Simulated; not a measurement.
# Mg4Bi4Ca2, r2SCAN: a self-consistent calculation at fixed positions

Program: an electronic-structure code (development build), plane waves with its own PAW datasets. The cell is a slab in vacuum. It was generated, and needn't be a real material.

## Input

Lengths are in Å, energies in eV and positions fractional. Keys for the starting density, mixing and convergence are left out.

```yaml
crystal:
  lattice:
    - [7.789052, 0.0, 0.0]
    - [0.248245, 8.222841, 0.0]
    - [0.0, 0.0, 19.63532504]
  atoms:
    - { symbol: Mg, position: [0.612642, 0.592686, 0.43289327] }
    - { symbol: Mg, position: [0.650909, 0.09466, 0.56165153] }
    - { symbol: Mg, position: [0.382343, 0.927784, 0.44468626] }
    - { symbol: Mg, position: [0.400469, 0.415553, 0.56431512] }
    - { symbol: Bi, position: [0.249798, 0.591431, 0.4441192] }
    - { symbol: Bi, position: [0.262439, 0.083029, 0.56331505] }
    - { symbol: Bi, position: [0.781963, 0.923263, 0.44566525] }
    - { symbol: Bi, position: [0.788055, 0.427239, 0.56710673] }
    - { symbol: Ca, position: [0.993242, 0.245564, 0.45125826] }
    - { symbol: Ca, position: [0.019052, 0.741624, 0.55978544] }
kpoints:
  mp_grid: { grid: [3, 3, 1], shift: [0.0, 0.0, 0.0] }
magnetization:
  spin_polarized: false
scf:
  occupations: { method: fermi_dirac }
  lower_state_search: "off"
hamiltonian:
  pseudopotentials: { kind: paw }
  xc: r2scan
efield:
  axis: 3
  dipole_correction: true
basis:
  ecutwfc: 500
```

## Result

- Free energy: -60994.6654 eV per cell, -6099.4665 eV per atom (its zero depends on the PAW datasets)
- Energy extrapolated to zero smearing: -60994.6544 eV per cell
- Valence electrons: 120
- k-points at the start of the run: 5
- Spin: not polarised

Electrons near each atom are the smooth valence density's integral over a sphere (radii in Å: Mg 1.40, Bi 1.40, Ca 1.40). The spheres may overlap, only waves up to 11 Å⁻¹ are summed, and the values aren't ionic charges.

| Atom | Electrons |
|---|---|
| Mg 1 | 8.72 |
| Mg 2 | 8.77 |
| Mg 3 | 8.77 |
| Mg 4 | 8.73 |
| Bi 5 | 12.97 |
| Bi 6 | 12.97 |
| Bi 7 | 12.97 |
| Bi 8 | 12.95 |
| Ca 9 | 8.33 |
| Ca 10 | 8.33 |

Long-wave Fourier components of the smooth valence density, as its integral over the cell times exp(-iG·r), in electrons:

| h k l | d, Å | Re | Im |
|---|---|---|---|
| 0 0 1 | 19.635 | -110 | 2.60 |
| 0 0 2 | 9.818 | 82.3 | -3.94 |
| 0 1 0 | 8.223 | 0.32 | 0.17 |
| 1 0 0 | 7.785 | -4.41 | 0.60 |
| 0 1 1 | 7.585 | 10.6 | -1.00 |
| 0 1 -1 | 7.585 | -12.0 | 0.42 |
| 1 0 1 | 7.237 | 3.55 | 0.37 |
| 1 0 -1 | 7.237 | 4.09 | -1.06 |
| 0 0 3 | 6.545 | -45.1 | 3.35 |
| 0 1 2 | 6.304 | -18.1 | 1.86 |
| 0 1 -2 | 6.304 | 21.6 | -0.73 |
| 1 0 2 | 6.100 | -1.70 | -1.45 |
| 1 0 -2 | 6.100 | -2.67 | 0.84 |
| 1 1 0 | 5.741 | 2.52 | 0.21 |

This state isn't known to be the ground state.
